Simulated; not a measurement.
# PbGeS4Li2, PBE: a self-consistent calculation at fixed positions

Program: an electronic-structure code (development build), plane waves with its own PAW datasets. The cell is strained, with displaced atoms. It was generated, and needn't be a real material.

## Input

Lengths are in Å, energies in eV and positions fractional. Keys for the starting density, mixing and convergence are left out.

```yaml
crystal:
  lattice:
    - [-3.272988, 3.261311, 3.887031]
    - [3.262942, -3.263693, 3.88059]
    - [3.274788, 3.265493, -3.889033]
  atoms:
    - { symbol: Pb, position: [0.987335, 0.04733, 0.027055] }
    - { symbol: Ge, position: [0.486198, 0.448867, 0.992192] }
    - { symbol: S, position: [0.464904, 0.465262, 0.600683] }
    - { symbol: S, position: [0.561046, 0.164681, 0.041508] }
    - { symbol: S, position: [0.845749, 0.833616, 0.406752] }
    - { symbol: S, position: [0.08574, 0.502919, 0.906805] }
    - { symbol: Li, position: [0.75526, 0.247151, 0.509492] }
    - { symbol: Li, position: [0.28107, 0.736125, 0.515531] }
kpoints:
  mp_grid: { grid: [4, 4, 4], shift: [0.0, 0.5, 0.0] }
magnetization:
  spin_polarized: false
scf:
  occupations: { method: fermi_dirac }
  lower_state_search: "off"
hamiltonian:
  pseudopotentials: { kind: paw }
  xc: pbe
basis:
  ecutwfc: 420
```

## Result

- Free energy: -20223.7991 eV per cell, -2527.9749 eV per atom (its zero depends on the PAW datasets)
- Energy extrapolated to zero smearing: -20223.7990 eV per cell
- Valence electrons: 58
- k-points at the start of the run: 32
- Spin: not polarised

Electrons near each atom are the smooth valence density's integral over a sphere (radii in Å: Pb 1.40, Ge 1.40, S 1.32, Li 1.40). The spheres may overlap, only waves up to 11 Å⁻¹ are summed, and the values aren't ionic charges.

| Atom | Electrons |
|---|---|
| Pb 1 | 11.80 |
| Ge 2 | 13.47 |
| S 3 | 5.34 |
| S 4 | 5.67 |
| S 5 | 5.30 |
| S 6 | 5.32 |
| Li 7 | 3.34 |
| Li 8 | 2.72 |

Long-wave Fourier components of the smooth valence density, as its integral over the cell times exp(-iG·r), in electrons:

| h k l | d, Å | Re | Im |
|---|---|---|---|
| 1 0 -1 | 5.008 | -4.94 | 0.29 |
| 0 1 -1 | 4.998 | -2.11 | -3.60 |
| 0 1 0 | 4.995 | -5.60 | -7.71 |
| 1 0 0 | 4.995 | -3.56 | 2.04 |
| 0 0 1 | 4.620 | 17.7 | 0.65 |
| 1 -1 0 | 4.618 | 17.8 | 1.08 |
| 1 1 -1 | 3.884 | 9.74 | 3.06 |
| 1 -1 -1 | 3.269 | 12.3 | 1.45 |
| 1 -1 1 | 3.263 | 10.3 | -2.22 |
| 1 1 -2 | 2.976 | 20.3 | 13.4 |
| 2 0 -1 | 2.974 | 20.4 | -5.75 |
| 0 2 -1 | 2.970 | 18.3 | -5.95 |
| 1 1 0 | 2.970 | 18.2 | 9.41 |
| 1 0 -2 | 2.738 | -3.60 | -2.29 |

This state isn't known to be the ground state.
